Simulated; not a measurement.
# O8CaTl4, r2SCAN: a self-consistent calculation at fixed positions

Program: an electronic-structure code (development build), plane waves with its own PAW datasets. The cell is a known structure type with other elements put in, then strained and with its atoms displaced. It was generated, and needn't be a real material.

## Input

Lengths are in Å, energies in eV and positions fractional. Keys for the starting density, mixing and convergence are left out.

```yaml
crystal:
  lattice:
    - [0.010192, 3.17765, -0.001581]
    - [0.145737, -1.592395, 7.581549]
    - [7.331429, -1.564673, 0.105495]
  atoms:
    - { symbol: O, position: [0.105984, 0.619687, 0.713313] }
    - { symbol: O, position: [0.827206, 0.378049, 0.295753] }
    - { symbol: O, position: [0.12367, 0.353677, 0.932652] }
    - { symbol: O, position: [0.877322, 0.669318, 0.029535] }
    - { symbol: Ca, position: [0.532304, 0.981087, 0.988943] }
    - { symbol: O, position: [0.474424, 0.684176, 0.376308] }
    - { symbol: O, position: [0.422264, 0.278959, 0.630045] }
    - { symbol: Tl, position: [0.213415, 0.843751, 0.506491] }
    - { symbol: Tl, position: [0.792536, 0.195506, 0.509003] }
    - { symbol: O, position: [0.205073, 0.02064, 0.34194] }
    - { symbol: O, position: [0.786554, 0.923351, 0.668392] }
    - { symbol: Tl, position: [0.376142, 0.524527, 0.16812] }
    - { symbol: Tl, position: [0.630343, 0.487681, 0.833153] }
kpoints:
  mp_grid: { grid: [6, 3, 3], shift: [0.5, 0.5, 0.0] }
magnetization:
  spin_polarized: false
scf:
  occupations: { method: fermi_dirac }
  lower_state_search: "off"
hamiltonian:
  pseudopotentials: { kind: paw }
  xc: r2scan
basis:
  ecutwfc: 500
```

## Result

- Free energy: -52186.1987 eV per cell, -4014.3230 eV per atom (its zero depends on the PAW datasets)
- Energy extrapolated to zero smearing: -52186.0912 eV per cell
- Valence electrons: 110
- k-points at the start of the run: 27
- Spin: not polarised

Electrons near each atom are the smooth valence density's integral over a sphere (radii in Å: O 0.95, Ca 1.40, Tl 1.40). The spheres may overlap, only waves up to 11 Å⁻¹ are summed, and the values aren't ionic charges.

| Atom | Electrons |
|---|---|
| O 1 | 5.67 |
| O 2 | 5.71 |
| O 3 | 5.76 |
| O 4 | 5.74 |
| Ca 5 | 8.16 |
| O 6 | 5.69 |
| O 7 | 5.86 |
| Tl 8 | 12.21 |
| Tl 9 | 11.92 |
| O 10 | 5.79 |
| O 11 | 5.71 |
| Tl 12 | 11.77 |
| Tl 13 | 12.06 |

Long-wave Fourier components of the smooth valence density, as its integral over the cell times exp(-iG·r), in electrons:

| h k l | d, Å | Re | Im |
|---|---|---|---|
| 0 1 0 | 7.578 | -11.3 | 2.61 |
| 0 0 1 | 7.333 | -9.10 | 3.36 |
| 0 1 1 | 5.362 | -16.2 | 3.20 |
| 0 1 -1 | 5.182 | -20.3 | 2.20 |
| 0 2 0 | 3.789 | 8.90 | 4.25 |
| 0 0 2 | 3.666 | 8.59 | 2.08 |
| 0 2 1 | 3.414 | 15.0 | -3.52 |
| 0 1 2 | 3.345 | 19.9 | -1.56 |
| 0 2 -1 | 3.320 | 24.0 | 1.04 |
| 0 1 -2 | 3.257 | 15.5 | 2.21 |
| 1 0 0 | 3.050 | -5.75 | -0.26 |
| 1 -1 -1 | 3.043 | 3.14 | 1.64 |
| 1 -1 0 | 3.043 | -5.52 | -0.73 |
| 1 0 -1 | 3.033 | 2.63 | 0.99 |

This state isn't known to be the ground state.
